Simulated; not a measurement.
# Na6P2F8, r2SCAN: a self-consistent calculation at fixed positions

Program: an electronic-structure code (development build), plane waves with its own PAW datasets. The cell is a known structure type with other elements put in, then strained and with its atoms displaced. It was generated, and needn't be a real material.

## Input

Lengths are in Å, energies in eV and positions fractional. Keys for the starting density, mixing and convergence are left out.

```yaml
crystal:
  lattice:
    - [6.528808, -0.002296, 0.000924]
    - [-0.002296, 6.54539, -0.000164]
    - [0.000941, -0.000167, 6.663313]
  atoms:
    - { symbol: Na, position: [0.994543, 0.500045, 0.422192] }
    - { symbol: Na, position: [0.500888, 0.998822, 0.578515] }
    - { symbol: Na, position: [0.501234, 0.998767, 0.071121] }
    - { symbol: Na, position: [0.002492, 0.498514, 0.92926] }
    - { symbol: Na, position: [0.005133, 0.003195, 0.999928] }
    - { symbol: Na, position: [0.50011, 0.504046, 0.499272] }
    - { symbol: P, position: [0.997846, 0.00546, 0.501403] }
    - { symbol: P, position: [0.50308, 0.49673, 7.0e-05] }
    - { symbol: F, position: [0.314479, 0.342772, 0.165717] }
    - { symbol: F, position: [0.340692, 0.681792, 0.832958] }
    - { symbol: F, position: [0.684202, 0.653562, 0.165655] }
    - { symbol: F, position: [0.655277, 0.314713, 0.834148] }
    - { symbol: F, position: [0.815916, 0.155593, 0.335224] }
    - { symbol: F, position: [0.846084, 0.811805, 0.664907] }
    - { symbol: F, position: [0.182363, 0.8448, 0.334019] }
    - { symbol: F, position: [0.154976, 0.190294, 0.666745] }
kpoints:
  mp_grid: { grid: [3, 3, 3], shift: [0.0, 0.5, 0.0] }
magnetization:
  spin_polarized: false
scf:
  occupations: { method: fermi_dirac }
  lower_state_search: "off"
hamiltonian:
  pseudopotentials: { kind: paw }
  xc: r2scan
basis:
  ecutwfc: 500
```

## Result

- Free energy: -16927.8078 eV per cell, -1057.9880 eV per atom (its zero depends on the PAW datasets)
- Energy extrapolated to zero smearing: -16927.6960 eV per cell
- Valence electrons: 120
- k-points at the start of the run: 14
- Spin: not polarised

Electrons near each atom are the smooth valence density's integral over a sphere (radii in Å: Na 1.40, P 1.39, F 0.96). The spheres may overlap, only waves up to 11 Å⁻¹ are summed, and the values aren't ionic charges.

| Atom | Electrons |
|---|---|
| Na 1 | 8.17 |
| Na 2 | 8.17 |
| Na 3 | 8.17 |
| Na 4 | 8.17 |
| Na 5 | 8.16 |
| Na 6 | 8.16 |
| P 7 | 4.72 |
| P 8 | 4.74 |
| F 9 | 6.69 |
| F 10 | 6.69 |
| F 11 | 6.70 |
| F 12 | 6.70 |
| F 13 | 6.70 |
| F 14 | 6.69 |
| F 15 | 6.69 |
| F 16 | 6.70 |

Long-wave Fourier components of the smooth valence density, as its integral over the cell times exp(-iG·r), in electrons:

| h k l | d, Å | Re | Im |
|---|---|---|---|
| 0 0 1 | 6.663 | 0.27 | 0.08 |
| 0 1 0 | 6.545 | -0.43 | -0.29 |
| 1 0 0 | 6.529 | 0.32 | 0.00 |
| 0 1 -1 | 4.670 | -3.20 | -0.80 |
| 0 1 1 | 4.669 | -3.13 | -0.15 |
| 1 0 1 | 4.664 | -3.02 | -1.15 |
| 1 0 -1 | 4.663 | -3.57 | -0.18 |
| 1 -1 0 | 4.624 | 2.25 | 0.16 |
| 1 1 0 | 4.621 | 2.10 | -0.57 |
| 1 -1 1 | 3.799 | -0.72 | -0.40 |
| 1 -1 -1 | 3.799 | 0.15 | 0.05 |
| 1 1 1 | 3.797 | -0.70 | -0.04 |
| 1 1 -1 | 3.797 | 0.20 | 0.27 |
| 0 0 2 | 3.332 | 11.0 | -0.07 |

This state isn't known to be the ground state.
